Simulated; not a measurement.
# Ni2Sb2Mn2, a composed functional: a self-consistent calculation at fixed positions

Program: an electronic-structure code (development build), plane waves with its own PAW datasets. The cell is strained, with displaced atoms. It was generated, and needn't be a real material.

## Input

Lengths are in Å, energies in eV and positions fractional. Keys for the starting density, mixing and convergence are left out.

```yaml
crystal:
  lattice:
    - [-3.004969, 0.128171, 2.965394]
    - [3.109493, -0.016012, 3.069918]
    - [-0.144182, 6.044352, 0.112159]
  atoms:
    - { symbol: Ni, position: [0.010709, 0.510966, 0.265606] }
    - { symbol: Ni, position: [0.497872, 0.998114, 0.765679] }
    - { symbol: Sb, position: [0.980403, 0.009557, 0.469733] }
    - { symbol: Sb, position: [0.499818, 0.504121, 0.003603] }
    - { symbol: Mn, position: [0.006586, 0.004513, 0.018699] }
    - { symbol: Mn, position: [0.526987, 0.523108, 0.49116] }
kpoints:
  mp_grid: { grid: [4, 4, 3], shift: [0.0, 0.0, 0.5] }
magnetization:
  spin_polarized: false
scf:
  occupations: { method: gaussian, width: 0.0102 }
  lower_state_search: "off"
hamiltonian:
  pseudopotentials: { kind: paw }
  xc: { exchange: { rpbe: 0.23, pbe: 0.77 }, correlation: pbe }
basis:
  ecutwfc: 420
```

## Result

- Free energy: -32451.3431 eV per cell, -5408.5572 eV per atom (its zero depends on the PAW datasets)
- Energy extrapolated to zero smearing: -32451.3426 eV per cell
- Valence electrons: 96
- k-points at the start of the run: 26
- Spin: not polarised

Electrons near each atom are the smooth valence density's integral over a sphere (radii in Å: Ni 1.38, Sb 1.40, Mn 1.40). The spheres may overlap, only waves up to 11 Å⁻¹ are summed, and the values aren't ionic charges.

| Atom | Electrons |
|---|---|
| Ni 1 | 17.96 |
| Ni 2 | 17.67 |
| Sb 3 | 13.19 |
| Sb 4 | 13.14 |
| Mn 5 | 14.25 |
| Mn 6 | 14.24 |

Long-wave Fourier components of the smooth valence density, as its integral over the cell times exp(-iG·r), in electrons:

| h k l | d, Å | Re | Im |
|---|---|---|---|
| 0 0 1 | 6.036 | 0.16 | -5.06 |
| 0 1 0 | 4.369 | 0.15 | 2.33 |
| 1 0 0 | 4.216 | 0.06 | 1.67 |
| 1 0 1 | 3.558 | -0.70 | -35.1 |
| 0 1 -1 | 3.551 | 4.80 | -27.9 |
| 0 1 1 | 3.528 | 6.36 | 25.4 |
| 1 0 -1 | 3.362 | 0.52 | 27.3 |
| 1 -1 0 | 3.053 | 11.3 | 1.43 |
| 0 0 2 | 3.018 | 10.8 | 6.97 |
| 1 1 0 | 3.015 | 10.8 | -2.14 |
| 1 -1 1 | 2.779 | 0.47 | -4.61 |
| 1 1 1 | 2.739 | 2.48 | -2.08 |
| 1 -1 -1 | 2.673 | -0.03 | 2.27 |
| 1 1 -1 | 2.657 | -1.34 | 4.88 |

This state isn't known to be the ground state.
